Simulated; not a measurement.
# Sr2PdO3, PBE: a self-consistent calculation at fixed positions

Program: an electronic-structure code (development build), plane waves with its own PAW datasets. The cell is strained, with displaced atoms. It was generated, and needn't be a real material.

## Input

Lengths are in Å, energies in eV and positions fractional. Keys for the starting density, mixing and convergence are left out.

```yaml
crystal:
  lattice:
    - [-0.001694, 3.519748, -0.034204]
    - [4.004209, -0.001898, 0.004299]
    - [1.994306, 1.820887, -6.375265]
  atoms:
    - { symbol: Sr, position: [0.369545, 0.281819, 0.302018] }
    - { symbol: Sr, position: [0.608638, 0.725258, 0.695814] }
    - { symbol: Pd, position: [0.046437, 0.971106, 0.006371] }
    - { symbol: O, position: [0.983498, 0.483167, 0.019067] }
    - { symbol: O, position: [0.221923, 0.165995, 0.661156] }
    - { symbol: O, position: [0.784086, 0.809576, 0.370629] }
kpoints:
  mp_grid: { grid: [5, 5, 3], shift: [0.0, 0.0, 0.0] }
magnetization:
  spin_polarized: false
scf:
  occupations: { method: fermi_dirac }
  lower_state_search: "off"
hamiltonian:
  pseudopotentials: { kind: paw }
  xc: pbe
basis:
  ecutwfc: 420
```

## Result

- Free energy: -15766.9062 eV per cell, -2627.8177 eV per atom (its zero depends on the PAW datasets)
- Energy extrapolated to zero smearing: -15766.8793 eV per cell
- Valence electrons: 56
- k-points at the start of the run: 38
- Spin: not polarised

Electrons near each atom are the smooth valence density's integral over a sphere (radii in Å: Sr 1.40, Pd 1.40, O 0.95). The spheres may overlap, only waves up to 11 Å⁻¹ are summed, and the values aren't ionic charges.

| Atom | Electrons |
|---|---|
| Sr 1 | 8.22 |
| Sr 2 | 8.39 |
| Pd 3 | 17.42 |
| O 4 | 5.69 |
| O 5 | 5.63 |
| O 6 | 5.64 |

Long-wave Fourier components of the smooth valence density, as the integral over the cell of the density times exp(-iG·r), in electrons:

| h k l | d, Å | Re | Im |
|---|---|---|---|
| 0 0 1 | 6.359 | 9.46 | -0.65 |
| 0 1 0 | 3.822 | 10.6 | 2.31 |
| 0 1 1 | 3.817 | 2.43 | 2.02 |
| 1 0 1 | 3.409 | 18.7 | -5.31 |
| 1 0 0 | 3.375 | 10.8 | -3.65 |
| 0 0 2 | 3.180 | 6.38 | -1.72 |
| 0 1 -1 | 2.914 | 7.14 | -0.27 |
| 0 1 2 | 2.908 | 4.93 | 2.77 |
| 1 0 2 | 2.734 | 14.0 | -1.95 |
| 1 0 -1 | 2.682 | 13.9 | -1.85 |
| 1 -1 0 | 2.645 | 19.4 | -4.91 |
| 1 1 1 | 2.642 | 21.8 | -1.87 |
| 1 -1 1 | 2.456 | -4.24 | -4.23 |
| 1 1 2 | 2.451 | 1.99 | -1.31 |

This state isn't known to be the ground state.
